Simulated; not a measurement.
# F6PdZn, PBEsol with spin-orbit coupling: a self-consistent calculation at fixed positions

Program: an electronic-structure code (development build), plane waves with its own PAW datasets. The cell is strained, with displaced atoms. It was generated, and needn't be a real material.

## Input

Lengths are in Å, energies in eV and positions fractional. Keys for the starting density, mixing and convergence are left out.

```yaml
crystal:
  lattice:
    - [2.437844, 4.213384, 0.002131]
    - [-2.475147, 4.234921, 0.027091]
    - [-0.010575, -2.800548, 4.494789]
  atoms:
    - { symbol: F, position: [0.212938, 0.623827, 0.770415] }
    - { symbol: F, position: [0.953663, 0.194865, 0.777574] }
    - { symbol: F, position: [0.638869, 0.876338, 0.766751] }
    - { symbol: F, position: [0.725559, 0.418825, 0.235806] }
    - { symbol: F, position: [0.153119, 0.688127, 0.177749] }
    - { symbol: F, position: [0.438919, 0.071214, 0.256754] }
    - { symbol: Pd, position: [0.987778, 0.991853, 0.957449], spin: 1, spin_axis: [-0.002, -0.52882, 0.84873] }
    - { symbol: Zn, position: [0.509998, 0.492357, 0.530316] }
kpoints:
  mp_grid: { grid: [5, 5, 4], shift: [0.0, 0.0, 0.0] }
magnetization:
  noncollinear: true
  spin_orbit: true
scf:
  occupations: { method: fermi_dirac, width: 0.0781 }
hamiltonian:
  pseudopotentials: { kind: paw_fr }
  xc: pbesol
basis:
  ecutwfc: 420
```

## Result

- Free energy: -14984.2535 eV per cell, -1873.0317 eV per atom (its zero depends on the PAW datasets)
- Energy extrapolated to zero smearing: -14984.2535 eV per cell
- Valence electrons: 72
- k-points at the start of the run: 100
- Spin: spinor wavefunctions, with every site's spin moment under 0.01 μB

Electrons near each atom are the smooth valence density's integral over a sphere (radii in Å: F 0.96, Pd 1.40, Zn 1.40). The spheres may overlap, only waves up to 11 Å⁻¹ are summed, and the values aren't ionic charges.

| Atom | Electrons |
|---|---|
| F 1 | 6.86 |
| F 2 | 7.07 |
| F 3 | 6.80 |
| F 4 | 6.64 |
| F 5 | 6.72 |
| F 6 | 6.64 |
| Pd 7 | 19.79 |
| Zn 8 | 11.47 |

Long-wave Fourier components of the smooth valence density, as its integral over the cell times exp(-iG·r), in electrons:

| h k l | d, Å | Re | Im |
|---|---|---|---|
| 0 0 1 | 4.504 | 9.68 | 5.77 |
| 0 1 0 | 4.080 | 4.01 | 3.12 |
| 1 0 0 | 4.031 | 4.26 | 0.86 |
| 1 1 -1 | 4.024 | 7.24 | -1.80 |
| 1 0 -1 | 3.594 | 25.0 | -9.19 |
| 1 1 0 | 3.593 | 23.2 | 3.07 |
| 0 1 -1 | 3.586 | 22.9 | -2.15 |
| 0 1 1 | 2.664 | 13.5 | 7.32 |
| 1 0 1 | 2.633 | 18.0 | 5.72 |
| 1 1 -2 | 2.630 | 13.5 | 1.46 |
| 1 -1 0 | 2.456 | 3.96 | 2.40 |
| 1 2 -1 | 2.452 | 0.06 | -1.74 |
| 2 1 -1 | 2.434 | 7.29 | 0.55 |
| 1 1 1 | 2.284 | 2.38 | 6.17 |

This state isn't known to be the ground state.
